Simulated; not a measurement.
# B2H2, r2SCAN: a self-consistent calculation at fixed positions

Program: an electronic-structure code (development build), plane waves with its own PAW datasets. The cell is a known structure type with other elements put in, at an estimated volume. It was generated, and needn't be a real material.

## Input

Lengths are in Å, energies in eV and positions fractional. Keys for the starting density, mixing and convergence are left out.

```yaml
crystal:
  lattice:
    - [3.175963, 0.0, 0.0]
    - [-1.587981, 2.750467, 0.0]
    - [0.0, 0.0, 4.477859]
  atoms:
    - { symbol: B, position: [0.3333, 0.6667, 0.075] }
    - { symbol: B, position: [0.6667, 0.3333, 0.925] }
    - { symbol: H, position: [0.3333, 0.6667, 0.337963] }
    - { symbol: H, position: [0.6667, 0.3333, 0.662037] }
kpoints:
  mp_grid: { grid: [6, 6, 4], shift: [0.0, 0.0, 0.0] }
magnetization:
  spin_polarized: false
scf:
  occupations: { method: fermi_dirac }
  lower_state_search: "off"
hamiltonian:
  pseudopotentials: { kind: paw }
  xc: r2scan
basis:
  ecutwfc: 500
```

## Result

- Free energy: -341.8093 eV per cell, -85.4523 eV per atom (its zero depends on the PAW datasets)
- Energy extrapolated to zero smearing: -341.7767 eV per cell
- Valence electrons: 8
- k-points at the start of the run: 47
- Spin: not polarised

Electrons near each atom are the smooth valence density's integral over a sphere (radii in Å: B 1.15, H 0.66). The spheres may overlap, only waves up to 11 Å⁻¹ are summed, and the values aren't ionic charges.

| Atom | Electrons |
|---|---|
| B 1 | 2.81 |
| B 2 | 2.81 |
| H 3 | 0.80 |
| H 4 | 0.80 |

Long-wave Fourier components of the smooth valence density, as its integral over the cell times exp(-iG·r), in electrons:

| h k l | d, Å | Re | Im |
|---|---|---|---|
| 0 0 1 | 4.478 | 2.68 | 0.00 |
| 0 1 0 | 2.751 | -1.78 | 0.00 |
| 1 0 0 | 2.751 | -1.78 | 0.00 |
| 1 -1 0 | 2.751 | -1.79 | 0.00 |
| 0 1 1 | 2.344 | 1.07 | 0.00 |
| 0 1 -1 | 2.344 | -1.88 | 0.00 |
| 1 0 1 | 2.344 | -1.88 | 0.00 |
| 1 0 -1 | 2.344 | 1.07 | 0.00 |
| 1 -1 1 | 2.344 | 1.07 | 0.00 |
| 1 -1 -1 | 2.344 | -1.88 | 0.00 |
| 0 0 2 | 2.239 | 0.04 | 0.00 |
| 0 1 2 | 1.736 | -0.12 | 0.00 |
| 0 1 -2 | 1.736 | 0.44 | 0.00 |
| 1 0 2 | 1.736 | 0.44 | 0.00 |

This state isn't known to be the ground state.
